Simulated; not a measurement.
# Ag2Ho2, a composed functional: a self-consistent calculation at fixed positions

Program: an electronic-structure code (development build), plane waves with its own PAW datasets. The cell matches entry 1509379 of the Crystallography Open Database, at 0.981 times its volume per atom.

## Input

Lengths are in Å, energies in eV and positions fractional. Keys for the starting density, mixing and convergence are left out.

```yaml
crystal:
  lattice:
    - [3.56310008, 0.0, 3.56310008]
    - [0.0, 3.56310008, 0.0]
    - [3.56310008, 0.0, -3.56310008]
  atoms:
    - { symbol: Ag, position: [0.0, 0.0, 0.0], spin: 0.0 }
    - { symbol: Ag, position: [0.5, 0.0, 0.5], spin: 0.0 }
    - { symbol: Ho, position: [0.0, 0.5, 0.5], spin: 4.0 }
    - { symbol: Ho, position: [0.5, 0.5, 0.0], spin: -4.0 }
kpoints:
  mp_grid: { grid: [4, 5, 4], shift: [0.5, 0.5, 0.5] }
magnetization:
  spin_polarized: true
scf:
  occupations: { method: fermi_dirac, width: 0.0319 }
hamiltonian:
  pseudopotentials: { kind: paw }
  xc:
    exchange: { pbe: { weight: 1.0, kappa: 0.994, mu: 0.1969 } }
    correlation: { pbe: 1.0 }
basis:
  ecutwfc: 420
```

## Result

- Free energy: -37740.4569 eV per cell, -9435.1142 eV per atom (its zero depends on the PAW datasets)
- Energy extrapolated to zero smearing: -37740.4409 eV per cell
- Valence electrons: 80
- k-points at the start of the run: 40 (the crystal's symmetry wasn't imposed)
- Spin: collinear
- Total spin moment of the cell: about 0.0 μB

Electrons near each atom are the smooth valence density's integral over a sphere (radii in Å: Ag 1.40, Ho 1.40). The spheres may overlap, only waves up to 11 Å⁻¹ are summed, and the values aren't ionic charges. The spin moments are the program's own, from other spheres that don't overlap.

| Atom | Electrons | Spin moment, μB |
|---|---|---|
| Ag 1 | 18.17 | 0.00 |
| Ag 2 | 18.17 | 0.00 |
| Ho 3 | 18.90 | 3.56 |
| Ho 4 | 18.90 | -3.56 |

Long-wave Fourier components of the smooth valence density, as its integral over the cell times exp(-iG·r), in electrons:

| h k l | d, Å | Re | Im |
|---|---|---|---|
| 1 0 -1 | 3.563 | -1.79 | 0.00 |
| 0 1 0 | 3.563 | -1.73 | 0.00 |
| 1 0 1 | 3.563 | -1.79 | 0.00 |
| 0 0 2 | 2.519 | 45.4 | 0.00 |
| 1 1 -1 | 2.519 | 45.4 | 0.00 |
| 1 -1 -1 | 2.519 | 45.4 | 0.00 |
| 1 1 1 | 2.519 | 45.4 | 0.00 |
| 1 -1 1 | 2.519 | 45.4 | 0.00 |
| 2 0 0 | 2.519 | 45.3 | 0.00 |
| 0 1 2 | 2.057 | -2.39 | 0.00 |
| 0 1 -2 | 2.057 | -2.39 | 0.00 |
| 2 1 0 | 2.057 | -2.38 | 0.00 |
| 2 -1 0 | 2.057 | -2.38 | 0.00 |
| 2 0 -2 | 1.782 | 30.0 | 0.00 |

This state isn't known to be the ground state. An open f shell has many self-consistent states, and a run often ends in a higher one.
